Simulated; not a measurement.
# Bi2Mg2K, RPBE: a self-consistent calculation at fixed positions

Program: an electronic-structure code (development build), plane waves with its own PAW datasets. The cell is a known structure type with other elements put in, at an estimated volume. It was generated, and needn't be a real material.

## Input

Lengths are in Å, energies in eV and positions fractional. Keys for the starting density, mixing and convergence are left out.

```yaml
crystal:
  lattice:
    - [2.396511, 4.150875, 0.0]
    - [-2.396511, 4.150875, 0.0]
    - [0.0, 0.0, 8.106716]
  atoms:
    - { symbol: Bi, position: [0.3333, 0.3334, 0.2641] }
    - { symbol: Bi, position: [0.6667, 0.6666, 0.7359] }
    - { symbol: Mg, position: [0.3333, 0.3334, 0.6274] }
    - { symbol: Mg, position: [0.6667, 0.6666, 0.3726] }
    - { symbol: K, position: [0.0, 0.0, 0.0] }
kpoints:
  mp_grid: { grid: [4, 4, 3], shift: [0.0, 0.0, 0.5] }
magnetization:
  spin_polarized: false
scf:
  occupations: { method: fermi_dirac, width: 0.0755 }
  lower_state_search: "off"
hamiltonian:
  pseudopotentials: { kind: paw }
  xc: rpbe
basis:
  ecutwfc: 420
```

## Result

- Free energy: -30220.7250 eV per cell, -6044.1450 eV per atom (its zero depends on the PAW datasets)
- Energy extrapolated to zero smearing: -30220.6867 eV per cell
- Valence electrons: 59
- k-points at the start of the run: 17
- Spin: not polarised

Electrons near each atom are the smooth valence density's integral over a sphere (radii in Å: Bi 1.40, Mg 1.40, K 1.40). The spheres may overlap, only waves up to 11 Å⁻¹ are summed, and the values aren't ionic charges.

| Atom | Electrons |
|---|---|
| Bi 1 | 13.00 |
| Bi 2 | 13.00 |
| Mg 3 | 8.89 |
| Mg 4 | 8.89 |
| K 5 | 7.86 |

Long-wave Fourier components of the smooth valence density, as its integral over the cell times exp(-iG·r), in electrons:

| h k l | d, Å | Re | Im |
|---|---|---|---|
| 0 0 1 | 8.107 | -7.33 | 0.00 |
| 0 1 0 | 4.151 | -12.2 | 0.00 |
| 1 0 0 | 4.151 | -12.2 | 0.00 |
| 1 1 0 | 4.151 | -12.2 | 0.00 |
| 0 0 2 | 4.053 | -14.6 | 0.00 |
| 0 1 1 | 3.695 | 4.99 | 0.00 |
| 0 1 -1 | 3.695 | 19.3 | 0.00 |
| 1 0 1 | 3.695 | 4.98 | 0.00 |
| 1 0 -1 | 3.695 | 19.3 | 0.00 |
| 1 1 1 | 3.695 | 19.3 | 0.00 |
| 1 1 -1 | 3.695 | 4.98 | 0.00 |
| 0 1 2 | 2.900 | 2.86 | 0.00 |
| 0 1 -2 | 2.900 | 22.3 | 0.00 |
| 1 0 2 | 2.900 | 2.85 | 0.00 |

This state isn't known to be the ground state.
